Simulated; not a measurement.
# TlZr, PBE: a self-consistent calculation at fixed positions

Program: an electronic-structure code (development build), plane waves with its own PAW datasets. The cell is a known structure type with other elements put in, then strained and with its atoms displaced. It was generated, and needn't be a real material.

## Input

Lengths are in Å, energies in eV and positions fractional. Keys for the starting density, mixing and convergence are left out.

```yaml
crystal:
  lattice:
    - [3.543322, -0.036825, 0.139683]
    - [-0.036825, 3.5872, -0.046496]
    - [0.139683, -0.046496, 3.437166]
  atoms:
    - { symbol: Tl, position: [0.480834, 0.523619, 0.437707] }
    - { symbol: Zr, position: [0.932644, 0.096834, 0.046389] }
kpoints:
  mp_grid: { grid: [5, 5, 5], shift: [0.0, 0.5, 0.5] }
magnetization:
  spin_polarized: false
scf:
  occupations: { method: methfessel_paxton, width: 0.0119 }
  lower_state_search: "off"
hamiltonian:
  pseudopotentials: { kind: paw }
  xc: pbe
basis:
  ecutwfc: 420
```

## Result

- Free energy: -15626.9350 eV per cell, -7813.4675 eV per atom (its zero depends on the PAW datasets)
- Energy extrapolated to zero smearing: -15626.9349 eV per cell
- Valence electrons: 25
- k-points at the start of the run: 63
- Spin: not polarised

Electrons near each atom are the smooth valence density's integral over a sphere (radii in Å: Tl 1.40, Zr 1.40). The spheres may overlap, only waves up to 11 Å⁻¹ are summed, and the values aren't ionic charges.

| Atom | Electrons |
|---|---|
| Tl 1 | 11.64 |
| Zr 2 | 10.16 |

Long-wave Fourier components of the smooth valence density, as its integral over the cell times exp(-iG·r), in electrons:

| h k l | d, Å | Re | Im |
|---|---|---|---|
| 0 1 0 | 3.586 | -2.26 | -2.90 |
| 1 0 0 | 3.534 | -1.62 | 1.95 |
| 0 0 1 | 3.428 | -0.77 | -5.02 |
| 1 0 1 | 2.565 | 9.71 | 3.41 |
| 1 -1 0 | 2.541 | 7.82 | 5.54 |
| 0 1 -1 | 2.510 | 9.14 | -4.28 |
| 1 1 0 | 2.493 | 9.97 | -1.00 |
| 0 1 1 | 2.447 | 7.89 | -2.18 |
| 1 0 -1 | 2.368 | 8.01 | 1.40 |
| 1 -1 1 | 2.119 | -0.71 | -0.18 |
| 1 1 1 | 2.054 | -0.71 | -2.93 |
| 1 1 -1 | 1.980 | -0.24 | 1.82 |
| 1 -1 -1 | 1.972 | -2.80 | 3.46 |
| 0 2 0 | 1.793 | 3.73 | -3.27 |

This state isn't known to be the ground state.
